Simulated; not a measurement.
# C4O2N2H8, a composed functional: a self-consistent calculation at fixed positions

Program: an electronic-structure code (development build), plane waves with its own PAW datasets. The system is an isolated atom, molecule or cluster in a periodic box.

## Input

Lengths are in Å, energies in eV and positions fractional. Keys for the starting density, mixing and convergence are left out.

```yaml
crystal:
  lattice:
    - [13.93582, 0.0, 0.0]
    - [0.0, 13.377924, 0.0]
    - [0.0, 0.0, 12.615903]
  atoms:
    - { symbol: C, position: [0.601563184, 0.531282686, 0.537248511] }
    - { symbol: C, position: [0.562544529, 0.436183441, 0.529063222] }
    - { symbol: C, position: [0.450474132, 0.463724392, 0.508482356] }
    - { symbol: O, position: [0.424542769, 0.41659104, 0.411033503] }
    - { symbol: "N", position: [0.442066974, 0.571299675, 0.473119736] }
    - { symbol: C, position: [0.53227212, 0.616285437, 0.507976509] }
    - { symbol: O, position: [0.57783253, 0.667682695, 0.412181592] }
    - { symbol: "N", position: [0.391292874, 0.437382692, 0.586025964] }
    - { symbol: H, position: [0.680986446, 0.53017325, 0.549114629] }
    - { symbol: H, position: [0.59299979, 0.364109285, 0.548386466] }
    - { symbol: H, position: [0.433892049, 0.332317305, 0.425994392] }
    - { symbol: H, position: [0.431575896, 0.587320325, 0.402829331] }
    - { symbol: H, position: [0.535486275, 0.664030587, 0.571734951] }
    - { symbol: H, position: [0.577774592, 0.618023001, 0.352389809] }
    - { symbol: H, position: [0.319013554, 0.458646461, 0.580350537] }
    - { symbol: H, position: [0.408299912, 0.48264206, 0.647610191] }
kpoints:
  mp_grid: { grid: [1, 1, 1], shift: [0.0, 0.0, 0.0] }
magnetization:
  spin_polarized: false
scf:
  occupations: { method: fixed }
  lower_state_search: "off"
hamiltonian:
  pseudopotentials: { kind: paw }
  xc: { exchange: r2scan, correlation: pbe }
basis:
  ecutwfc: 500
```

## Result

- Free energy: -3038.3853 eV per cell, -189.8991 eV per atom (its zero depends on the PAW datasets)
- Valence electrons: 46
- k-points at the start of the run: 1
- Spin: not polarised

Electrons near each atom are the smooth valence density's integral over a sphere (radii in Å: C 1.06, O 0.95, N 1.02, H 0.66). The spheres may overlap, only waves up to 11 Å⁻¹ are summed, and the values aren't ionic charges.

| Atom | Electrons |
|---|---|
| C 1 | 4.50 |
| C 2 | 4.43 |
| C 3 | 5.09 |
| O 4 | 5.86 |
| N 5 | 5.60 |
| C 6 | 4.72 |
| O 7 | 5.87 |
| N 8 | 5.69 |
| H 9 | 0.84 |
| H 10 | 0.87 |
| H 11 | 0.71 |
| H 12 | 1.16 |
| H 13 | 0.98 |
| H 14 | 0.97 |
| H 15 | 0.91 |
| H 16 | 0.99 |

Long-wave Fourier components of the smooth valence density, as its integral over the cell times exp(-iG·r), in electrons:

| h k l | d, Å | Re | Im |
|---|---|---|---|
| 1 0 0 | 13.936 | -39.2 | -1.49 |
| 0 1 0 | 13.378 | -37.0 | 3.69 |
| 0 0 1 | 12.616 | -40.8 | -2.15 |
| 1 1 0 | 9.651 | 25.8 | -1.07 |
| 1 -1 0 | 9.651 | 36.8 | 6.24 |
| 1 0 1 | 9.353 | 35.6 | 3.50 |
| 1 0 -1 | 9.353 | 34.0 | -1.61 |
| 0 1 1 | 9.178 | 35.9 | -3.16 |
| 0 1 -1 | 9.178 | 30.0 | -3.61 |
| 1 1 1 | 7.665 | -26.1 | 1.90 |
| 1 1 -1 | 7.665 | -20.8 | 1.01 |
| 1 -1 1 | 7.665 | -30.3 | -7.34 |
| 1 -1 -1 | 7.665 | -34.6 | -3.07 |
| 2 0 0 | 6.968 | 22.6 | 2.45 |

This state isn't known to be the ground state.
